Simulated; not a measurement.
# SbF4, PBE0: a self-consistent calculation at fixed positions

Program: an electronic-structure code (development build), plane waves with its own PAW datasets. The system is an isolated atom, molecule or cluster in a periodic box.

## Input

Lengths are in Å, energies in eV and positions fractional. Keys for the starting density, mixing and convergence are left out.

```yaml
crystal:
  lattice:
    - [10.32783, 0.0, 0.0]
    - [0.0, 12.695242, 0.0]
    - [0.0, 0.0, 12.294911]
  atoms:
    - { symbol: Sb, position: [0.494693897, 0.493089368, 0.504196044] }
    - { symbol: F, position: [0.573839001, 0.481190822, 0.35797887] }
    - { symbol: F, position: [0.518002846, 0.65330963, 0.488328706] }
    - { symbol: F, position: [0.426160999, 0.533568638, 0.64202113] }
    - { symbol: F, position: [0.479558752, 0.34669037, 0.528336807] }
kpoints:
  mp_grid: { grid: [1, 1, 1], shift: [0, 0, 0] }
magnetization:
  spin_polarized: true
scf:
  occupations: { method: fermi_dirac }
hamiltonian:
  pseudopotentials: { kind: paw }
  xc: pbe0
basis:
  ecutwfc: 420
```

## Result

- Free energy: -9717.5685 eV per cell, -1943.5137 eV per atom (its zero depends on the PAW datasets)
- Energy extrapolated to zero smearing: -9717.5685 eV per cell
- Valence electrons: 43
- k-points at the start of the run: 1
- Spin: collinear
- Total spin moment of the cell: about 1.0 μB

Electrons near each atom are the smooth valence density's integral over a sphere (radii in Å: Sb 1.40, F 0.96). The spheres may overlap, only waves up to 11 Å⁻¹ are summed, and the values aren't ionic charges. The spin moments are the program's own, from other spheres that don't overlap.

| Atom | Electrons | Spin moment, μB |
|---|---|---|
| Sb 1 | 13.36 | 0.09 |
| F 2 | 6.68 | 0.16 |
| F 3 | 6.65 | 0.17 |
| F 4 | 6.72 | 0.12 |
| F 5 | 6.72 | 0.13 |

Long-wave Fourier components of the smooth valence density, as its integral over the cell times exp(-iG·r), in electrons:

| h k l | d, Å | Re | Im |
|---|---|---|---|
| 0 1 0 | 12.695 | -35.7 | 0.14 |
| 0 0 1 | 12.295 | -36.5 | 1.06 |
| 1 0 0 | 10.328 | -40.0 | -0.55 |
| 0 1 1 | 8.832 | 29.2 | -0.62 |
| 0 1 -1 | 8.832 | 29.9 | 0.67 |
| 1 1 0 | 8.012 | 32.6 | 0.37 |
| 1 -1 0 | 8.012 | 33.4 | 0.53 |
| 1 0 1 | 7.908 | 39.5 | -0.50 |
| 1 0 -1 | 7.908 | 29.2 | 1.55 |
| 1 1 1 | 6.712 | -31.7 | 0.26 |
| 1 1 -1 | 6.712 | -22.2 | -1.26 |
| 1 -1 1 | 6.712 | -33.5 | 0.11 |
| 1 -1 -1 | 6.712 | -23.3 | -0.89 |
| 0 2 0 | 6.348 | 20.2 | -0.20 |

This state isn't known to be the ground state.
